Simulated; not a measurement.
# Pb2Ni2Sm, PBE: a self-consistent calculation at fixed positions

Program: an electronic-structure code (development build), plane waves with its own PAW datasets. The cell is a known structure type with other elements put in, then strained and with its atoms displaced. It was generated, and needn't be a real material.

## Input

Lengths are in Å, energies in eV and positions fractional. Keys for the starting density, mixing and convergence are left out.

```yaml
crystal:
  lattice:
    - [0.150528, 4.307927, 0.031033]
    - [4.399442, 0.150528, 0.049943]
    - [2.217505, 2.193511, -4.85181]
  atoms:
    - { symbol: Pb, position: [0.376844, 0.419385, 0.240003] }
    - { symbol: Pb, position: [0.637394, 0.599062, 0.754268] }
    - { symbol: Ni, position: [0.755191, 0.201479, 0.522604] }
    - { symbol: Ni, position: [0.254475, 0.730369, 0.483516] }
    - { symbol: Sm, position: [0.011146, 0.9953, 0.967286] }
kpoints:
  mp_grid: { grid: [5, 5, 4], shift: [0.5, 0.5, 0.5] }
magnetization:
  spin_polarized: false
scf:
  occupations: { method: fermi_dirac }
  lower_state_search: "off"
hamiltonian:
  pseudopotentials: { kind: paw }
  xc: pbe
basis:
  ecutwfc: 420
```

## Result

- Free energy: -43730.1754 eV per cell, -8746.0351 eV per atom (its zero depends on the PAW datasets)
- Energy extrapolated to zero smearing: -43729.7502 eV per cell
- Valence electrons: 80
- k-points at the start of the run: 50
- Spin: not polarised

Electrons near each atom are the smooth valence density's integral over a sphere (radii in Å: Pb 1.40, Ni 1.38, Sm 1.40). The spheres may overlap, only waves up to 11 Å⁻¹ are summed, and the values aren't ionic charges.

| Atom | Electrons |
|---|---|
| Pb 1 | 12.66 |
| Pb 2 | 12.67 |
| Ni 3 | 17.83 |
| Ni 4 | 17.98 |
| Sm 5 | 13.75 |

Long-wave Fourier components of the smooth valence density, as its integral over the cell times exp(-iG·r), in electrons:

| h k l | d, Å | Re | Im |
|---|---|---|---|
| 0 0 1 | 4.891 | -19.0 | 3.15 |
| 0 1 0 | 4.040 | -2.56 | 1.87 |
| 0 1 1 | 3.973 | 0.65 | 3.16 |
| 1 0 0 | 3.956 | -2.10 | -0.19 |
| 1 0 1 | 3.917 | -7.49 | 2.04 |
| 1 1 1 | 3.184 | -2.99 | -4.44 |
| 1 -1 0 | 2.972 | -3.47 | 5.92 |
| 1 1 0 | 2.700 | 35.5 | 4.17 |
| 0 1 -1 | 2.646 | 8.56 | -3.08 |
| 1 1 2 | 2.637 | 30.7 | 6.49 |
| 1 0 -1 | 2.615 | 19.1 | -2.62 |
| 0 1 2 | 2.590 | 12.8 | 2.25 |
| 1 0 2 | 2.582 | 20.8 | 1.95 |
| 1 -1 1 | 2.546 | 34.3 | -5.52 |

This state isn't known to be the ground state.
